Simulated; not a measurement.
# S8Y4K2Cu2, PBE: a self-consistent calculation at fixed positions

Program: an electronic-structure code (development build), plane waves with its own PAW datasets. The cell is a slab in vacuum. It was generated, and needn't be a real material.

## Input

Lengths are in Å, energies in eV and positions fractional. Keys for the starting density, mixing and convergence are left out.

```yaml
crystal:
  lattice:
    - [13.732203, 0.0, 0.0]
    - [0.017924, -8.96854, 0.0]
    - [0.0, 0.0, 19.63084959]
  atoms:
    - { symbol: S, position: [0.382928, 0.64174, 0.50625564] }
    - { symbol: S, position: [0.90053, 0.819229, 0.56700804] }
    - { symbol: S, position: [0.611486, 0.82525, 0.56457718] }
    - { symbol: S, position: [0.108547, 0.63897, 0.50468891] }
    - { symbol: "Y", position: [0.923852, 0.521501, 0.54943893] }
    - { symbol: "Y", position: [0.433584, 0.931624, 0.5262749] }
    - { symbol: "Y", position: [0.052128, 0.926465, 0.52888125] }
    - { symbol: "Y", position: [0.571099, 0.507047, 0.55821983] }
    - { symbol: S, position: [0.9942, 0.237668, 0.53883471] }
    - { symbol: S, position: [0.501616, 0.212046, 0.54055566] }
    - { symbol: K, position: [0.752047, 0.807587, 0.44237243] }
    - { symbol: K, position: [0.256819, 0.329556, 0.48796664] }
    - { symbol: S, position: [0.750598, 0.139348, 0.43299196] }
    - { symbol: S, position: [0.255109, 0.005703, 0.49386932] }
    - { symbol: Cu, position: [0.760644, 0.410466, 0.46273069] }
    - { symbol: Cu, position: [0.233246, 0.752491, 0.46943768] }
kpoints:
  mp_grid: { grid: [2, 2, 1], shift: [0.5, 0.0, 0.0] }
magnetization:
  spin_polarized: false
scf:
  occupations: { method: fermi_dirac }
  lower_state_search: "off"
hamiltonian:
  pseudopotentials: { kind: paw }
  xc: pbe
efield:
  axis: 3
  dipole_correction: true
basis:
  ecutwfc: 420
```

## Result

- Free energy: -38947.2421 eV per cell, -2434.2026 eV per atom (its zero depends on the PAW datasets)
- Energy extrapolated to zero smearing: -38947.0227 eV per cell
- Valence electrons: 148
- k-points at the start of the run: 2
- Spin: not polarised

Electrons near each atom are the smooth valence density's integral over a sphere (radii in Å: S 1.32, Y 1.40, K 1.40, Cu 1.40). The spheres may overlap, only waves up to 11 Å⁻¹ are summed, and the values aren't ionic charges.

| Atom | Electrons |
|---|---|
| S 1 | 5.26 |
| S 2 | 5.37 |
| S 3 | 5.19 |
| S 4 | 5.40 |
| Y 5 | 8.69 |
| Y 6 | 8.76 |
| Y 7 | 8.82 |
| Y 8 | 8.58 |
| S 9 | 5.17 |
| S 10 | 5.20 |
| K 11 | 7.84 |
| K 12 | 7.81 |
| S 13 | 4.99 |
| S 14 | 5.36 |
| Cu 15 | 18.12 |
| Cu 16 | 18.64 |

Long-wave Fourier components of the smooth valence density, as its integral over the cell times exp(-iG·r), in electrons:

| h k l | d, Å | Re | Im |
|---|---|---|---|
| 0 0 1 | 19.631 | -141 | 4.46 |
| 1 0 0 | 13.732 | 3.45 | 1.76 |
| 1 0 1 | 11.252 | -2.59 | -0.41 |
| 1 0 -1 | 11.252 | -4.29 | 1.38 |
| 0 0 2 | 9.815 | 121 | -7.13 |
| 0 1 0 | 8.969 | -9.00 | 22.0 |
| 0 1 1 | 8.158 | 6.75 | -20.6 |
| 0 1 -1 | 8.158 | 11.0 | -21.2 |
| 1 0 2 | 7.985 | 1.79 | -4.82 |
| 1 0 -2 | 7.985 | 4.99 | -8.02 |
| 1 1 0 | 7.516 | 17.4 | -14.4 |
| 1 -1 0 | 7.502 | -21.0 | -20.3 |
| 1 1 1 | 7.019 | -16.5 | 8.58 |
| 1 1 -1 | 7.019 | -18.0 | 20.0 |

This state isn't known to be the ground state.
